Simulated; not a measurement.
# Os2S4, BLYP: a self-consistent calculation at fixed positions

Program: an electronic-structure code (development build), plane waves with its own PAW datasets. The cell is a known structure type with other elements put in, at an estimated volume. It was generated, and needn't be a real material.

## Input

Lengths are in Å, energies in eV and positions fractional. Keys for the starting density, mixing and convergence are left out.

```yaml
crystal:
  lattice:
    - [5.62025307, 0.0, 0.0]
    - [0.0, 5.62025307, 0.0]
    - [0.0, 0.0, 3.97625125]
  atoms:
    - { symbol: Os, position: [0.0, 0.0, 0.0] }
    - { symbol: Os, position: [0.5, 0.5, 0.5] }
    - { symbol: S, position: [0.3081, 0.3081, 0.0] }
    - { symbol: S, position: [0.1919, 0.8081, 0.5] }
    - { symbol: S, position: [0.6919, 0.6919, 0.0] }
    - { symbol: S, position: [0.8081, 0.1919, 0.5] }
kpoints:
  mp_grid: { grid: [3, 3, 5], shift: [0.0, 0.0, 0.0] }
magnetization:
  spin_polarized: false
scf:
  occupations: { method: fermi_dirac }
  lower_state_search: "off"
hamiltonian:
  pseudopotentials: { kind: paw }
  xc: blyp
basis:
  ecutwfc: 420
```

## Result

- Free energy: -26445.8016 eV per cell, -4407.6336 eV per atom (its zero depends on the PAW datasets)
- Energy extrapolated to zero smearing: -26445.7459 eV per cell
- Valence electrons: 56
- k-points at the start of the run: 9
- Spin: not polarised

Electrons near each atom are the smooth valence density's integral over a sphere (radii in Å: Os 1.40, S 1.32). The spheres may overlap, only waves up to 11 Å⁻¹ are summed, and the values aren't ionic charges.

| Atom | Electrons |
|---|---|
| Os 1 | 14.64 |
| Os 2 | 14.64 |
| S 3 | 5.30 |
| S 4 | 5.30 |
| S 5 | 5.30 |
| S 6 | 5.30 |

Long-wave Fourier components of the smooth valence density, as the integral over the cell of the density times exp(-iG·r), in electrons:

| h k l | d, Å | Re | Im |
|---|---|---|---|
| 1 1 0 | 3.974 | 24.4 | 0.00 |
| 1 -1 0 | 3.974 | 24.4 | 0.00 |
| 0 1 1 | 3.246 | 15.2 | 0.00 |
| 0 1 -1 | 3.246 | 15.2 | 0.00 |
| 1 0 1 | 3.246 | 15.2 | 0.00 |
| 1 0 -1 | 3.246 | 15.2 | 0.00 |
| 1 1 1 | 2.811 | -7.91 | 0.00 |
| 1 1 -1 | 2.811 | -7.91 | 0.00 |
| 1 -1 1 | 2.811 | 7.91 | 0.00 |
| 1 -1 -1 | 2.811 | 7.91 | 0.00 |
| 0 2 0 | 2.810 | 10.1 | 0.00 |
| 2 0 0 | 2.810 | 10.1 | 0.00 |
| 1 2 0 | 2.514 | 4.52 | 0.00 |
| 1 -2 0 | 2.514 | -4.52 | 0.00 |

This state isn't known to be the ground state.
